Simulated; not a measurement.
# Pr6O12, PBE: a self-consistent calculation at fixed positions

Program: an electronic-structure code (development build), plane waves with its own PAW datasets. The cell is a slab in vacuum. It was generated, and needn't be a real material.

## Input

Lengths are in Å, energies in eV and positions fractional. Keys for the starting density, mixing and convergence are left out.

```yaml
crystal:
  lattice:
    - [3.753, 0.0, 0.0]
    - [1.883771, 3.328465, 0.0]
    - [0.0, 0.0, 26.983271]
  atoms:
    - { symbol: Pr, position: [0.04104, 0.027122, 0.013774] }
    - { symbol: Pr, position: [0.342728, 0.367641, 0.128368] }
    - { symbol: Pr, position: [0.660391, 0.67965, 0.243619] }
    - { symbol: Pr, position: [0.970088, 0.993248, 0.358923] }
    - { symbol: Pr, position: [0.279994, 0.32658, 0.474018] }
    - { symbol: Pr, position: [0.574453, 0.658303, 0.590917] }
    - { symbol: O, position: [0.372274, 0.354384, 0.043927] }
    - { symbol: O, position: [0.675998, 0.697258, 0.159726] }
    - { symbol: O, position: [0.982231, 0.025242, 0.271511] }
    - { symbol: O, position: [0.291553, 0.325309, 0.387897] }
    - { symbol: O, position: [0.602771, 0.658036, 0.502088] }
    - { symbol: O, position: [0.917201, 0.969172, 0.617904] }
    - { symbol: O, position: [0.020877, 0.03851, 0.100772] }
    - { symbol: O, position: [0.322987, 0.340596, 0.215888] }
    - { symbol: O, position: [0.64404, 0.658911, 0.329951] }
    - { symbol: O, position: [0.946551, 0.994534, 0.447164] }
    - { symbol: O, position: [0.271598, 0.296669, 0.562198] }
    - { symbol: O, position: [0.559487, 0.631193, 0.675562] }
kpoints:
  mp_grid: { grid: [6, 5, 1], shift: [0.5, 0.0, 0.0] }
magnetization:
  spin_polarized: false
scf:
  occupations: { method: fermi_dirac }
  lower_state_search: "off"
hamiltonian:
  pseudopotentials: { kind: paw }
  xc: pbe
basis:
  ecutwfc: 420
```

## Result

- Free energy: -48435.9878 eV per cell, -2690.8882 eV per atom (its zero depends on the PAW datasets)
- Energy extrapolated to zero smearing: -48435.1222 eV per cell
- Valence electrons: 150
- k-points at the start of the run: 15
- Spin: not polarised

Electrons near each atom are the smooth valence density's integral over a sphere (radii in Å: Pr 1.40, O 0.95). The spheres may overlap, only waves up to 11 Å⁻¹ are summed, and the values aren't ionic charges.

| Atom | Electrons |
|---|---|
| Pr 1 | 10.53 |
| Pr 2 | 10.61 |
| Pr 3 | 10.63 |
| Pr 4 | 10.57 |
| Pr 5 | 10.60 |
| Pr 6 | 10.59 |
| O 7 | 5.70 |
| O 8 | 5.69 |
| O 9 | 5.68 |
| O 10 | 5.69 |
| O 11 | 5.67 |
| O 12 | 5.53 |
| O 13 | 5.70 |
| O 14 | 5.68 |
| O 15 | 5.68 |
| O 16 | 5.68 |
| O 17 | 5.66 |
| O 18 | 5.23 |

Long-wave Fourier components of the smooth valence density, as its integral over the cell times exp(-iG·r), in electrons:

| h k l | d, Å | Re | Im |
|---|---|---|---|
| 0 0 1 | 26.983 | -26.9 | -49.6 |
| 0 0 2 | 13.492 | 16.2 | -26.2 |
| 0 0 3 | 8.994 | 4.71 | 0.46 |
| 0 0 4 | 6.746 | -3.45 | -8.80 |
| 0 0 5 | 5.397 | 8.04 | -8.34 |
| 0 0 6 | 4.497 | 2.80 | 2.55 |
| 0 0 7 | 3.855 | 1.41 | -5.10 |
| 0 0 8 | 3.373 | 19.7 | 12.1 |
| 0 1 0 | 3.329 | -0.92 | -1.62 |
| 0 1 1 | 3.303 | -0.90 | -8.82 |
| 0 1 -1 | 3.303 | 9.16 | -4.92 |
| 1 1 0 | 3.272 | 5.29 | -2.84 |
| 1 0 0 | 3.266 | -3.70 | -4.32 |
| 1 1 1 | 3.248 | 9.77 | 7.58 |

This state isn't known to be the ground state.
